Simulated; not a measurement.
# SiF4, r2SCAN: a self-consistent calculation at fixed positions

Program: an electronic-structure code (development build), plane waves with its own PAW datasets. The cell matches entry 1010134 of the Crystallography Open Database, at 0.980 times its volume per atom.

## Input

Lengths are in Å, energies in eV and positions fractional. Keys for the starting density, mixing and convergence are left out.

```yaml
crystal:
  lattice:
    - [-2.687054, 2.687054, 2.687054]
    - [2.687054, -2.687054, 2.687054]
    - [2.687054, 2.687054, -2.687054]
  atoms:
    - { symbol: Si, position: [0.0, 0.0, 0.0] }
    - { symbol: F, position: [0.344, 0.344, 0.344] }
    - { symbol: F, position: [0.656, 0.0, 0.0] }
    - { symbol: F, position: [0.0, 0.0, 0.656] }
    - { symbol: F, position: [0.0, 0.656, 0.0] }
kpoints:
  mp_grid: { grid: [5, 5, 5], shift: [0.0, 0.0, 0.0] }
magnetization:
  spin_polarized: false
scf:
  occupations: { method: fermi_dirac, width: 0.0101 }
  lower_state_search: "off"
hamiltonian:
  pseudopotentials: { kind: paw }
  xc: r2scan
basis:
  ecutwfc: 500
```

## Result

- Free energy: -3883.2675 eV per cell, -776.6535 eV per atom (its zero depends on the PAW datasets)
- Energy extrapolated to zero smearing: -3883.2675 eV per cell
- Valence electrons: 32
- k-points at the start of the run: 10
- Spin: not polarised

Electrons near each atom are the smooth valence density's integral over a sphere (radii in Å: Si 1.40, F 0.96). The spheres may overlap, only waves up to 11 Å⁻¹ are summed, and the values aren't ionic charges.

| Atom | Electrons |
|---|---|
| Si 1 | 7.78 |
| F 2 | 6.81 |
| F 3 | 6.81 |
| F 4 | 6.81 |
| F 5 | 6.81 |

Long-wave Fourier components of the smooth valence density, as its integral over the cell times exp(-iG·r), in electrons:

| h k l | d, Å | Re | Im |
|---|---|---|---|
| 0 0 1 | 3.800 | 6.72 | 0.00 |
| 0 1 0 | 3.800 | 6.72 | 0.00 |
| 0 1 -1 | 3.800 | 6.72 | 0.00 |
| 1 0 0 | 3.800 | 6.72 | 0.00 |
| 1 0 -1 | 3.800 | 6.72 | 0.00 |
| 1 -1 0 | 3.800 | 6.72 | 0.00 |
| 1 1 -1 | 2.687 | -10.8 | 0.00 |
| 1 -1 1 | 2.687 | -10.8 | 0.00 |
| 1 -1 -1 | 2.687 | -10.8 | 0.00 |
| 0 1 1 | 2.194 | -1.96 | 11.5 |
| 0 1 -2 | 2.194 | -1.96 | 11.5 |
| 0 2 -1 | 2.194 | -1.96 | -11.5 |
| 1 0 1 | 2.194 | -1.96 | 11.5 |
| 1 0 -2 | 2.194 | -1.96 | 11.5 |

This state isn't known to be the ground state.
